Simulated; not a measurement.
# CeSi2Cr2C, PBE: a self-consistent calculation at fixed positions

Program: an electronic-structure code (development build), plane waves with its own PAW datasets. The cell is strained, with displaced atoms. It was generated, and needn't be a real material.

## Input

Lengths are in Å, energies in eV and positions fractional. Keys for the starting density, mixing and convergence are left out.

```yaml
crystal:
  lattice:
    - [4.02763, 0.056585, -0.02847]
    - [0.056585, 3.747566, -0.136293]
    - [-0.037498, -0.179518, 5.297291]
  atoms:
    - { symbol: Ce, position: [0.995108, 0.020882, 0.007997], spin: 1.0 }
    - { symbol: Si, position: [0.556413, 0.492277, 0.219633], spin: 0.0 }
    - { symbol: Si, position: [0.481025, 0.513463, 0.775831], spin: 0.0 }
    - { symbol: Cr, position: [0.999447, 0.49192, 0.493726], spin: 3.0 }
    - { symbol: Cr, position: [0.463053, 0.012145, 0.535396], spin: 3.0 }
    - { symbol: C, position: [0.982379, 0.005606, 0.523163], spin: 0.0 }
kpoints:
  mp_grid: { grid: [5, 5, 4], shift: [0.5, 0.0, 0.5] }
magnetization:
  spin_polarized: true
scf:
  occupations: { method: gaussian, width: 0.0815 }
hamiltonian:
  pseudopotentials: { kind: paw }
  xc: pbe
basis:
  ecutwfc: 420
```

## Result

- Free energy: -14855.2893 eV per cell, -2475.8816 eV per atom (its zero depends on the PAW datasets)
- Energy extrapolated to zero smearing: -14855.2811 eV per cell
- Valence electrons: 52
- k-points at the start of the run: 50
- Spin: collinear, with every site's spin moment under 0.01 μB

Electrons near each atom are the smooth valence density's integral over a sphere (radii in Å: Ce 1.40, Si 1.40, Cr 1.40, C 1.06). The spheres may overlap, only waves up to 11 Å⁻¹ are summed, and the values aren't ionic charges.

| Atom | Electrons |
|---|---|
| Ce 1 | 9.55 |
| Si 2 | 3.80 |
| Si 3 | 3.97 |
| Cr 4 | 14.45 |
| Cr 5 | 14.29 |
| C 6 | 4.07 |

Long-wave Fourier components of the smooth valence density, as its integral over the cell times exp(-iG·r), in electrons:

| h k l | d, Å | Re | Im |
|---|---|---|---|
| 0 0 1 | 5.287 | -17.8 | 2.29 |
| 1 0 0 | 4.026 | 6.22 | -1.51 |
| 0 1 0 | 3.740 | 5.51 | -2.26 |
| 1 0 -1 | 3.223 | 0.59 | 4.71 |
| 1 0 1 | 3.184 | 2.76 | -0.37 |
| 0 1 -1 | 3.159 | 2.36 | -2.01 |
| 0 1 1 | 2.957 | 1.95 | 3.24 |
| 1 1 0 | 2.780 | -9.98 | -2.38 |
| 1 -1 0 | 2.702 | -9.90 | -1.53 |
| 0 0 2 | 2.643 | 20.4 | -4.02 |
| 1 1 -1 | 2.524 | 17.7 | 2.57 |
| 1 -1 1 | 2.448 | 16.9 | 0.99 |
| 1 1 1 | 2.401 | 16.6 | -0.06 |
| 1 -1 -1 | 2.366 | 15.7 | 3.27 |

This state isn't known to be the ground state. An open f shell has many self-consistent states, and a run often ends in a higher one.
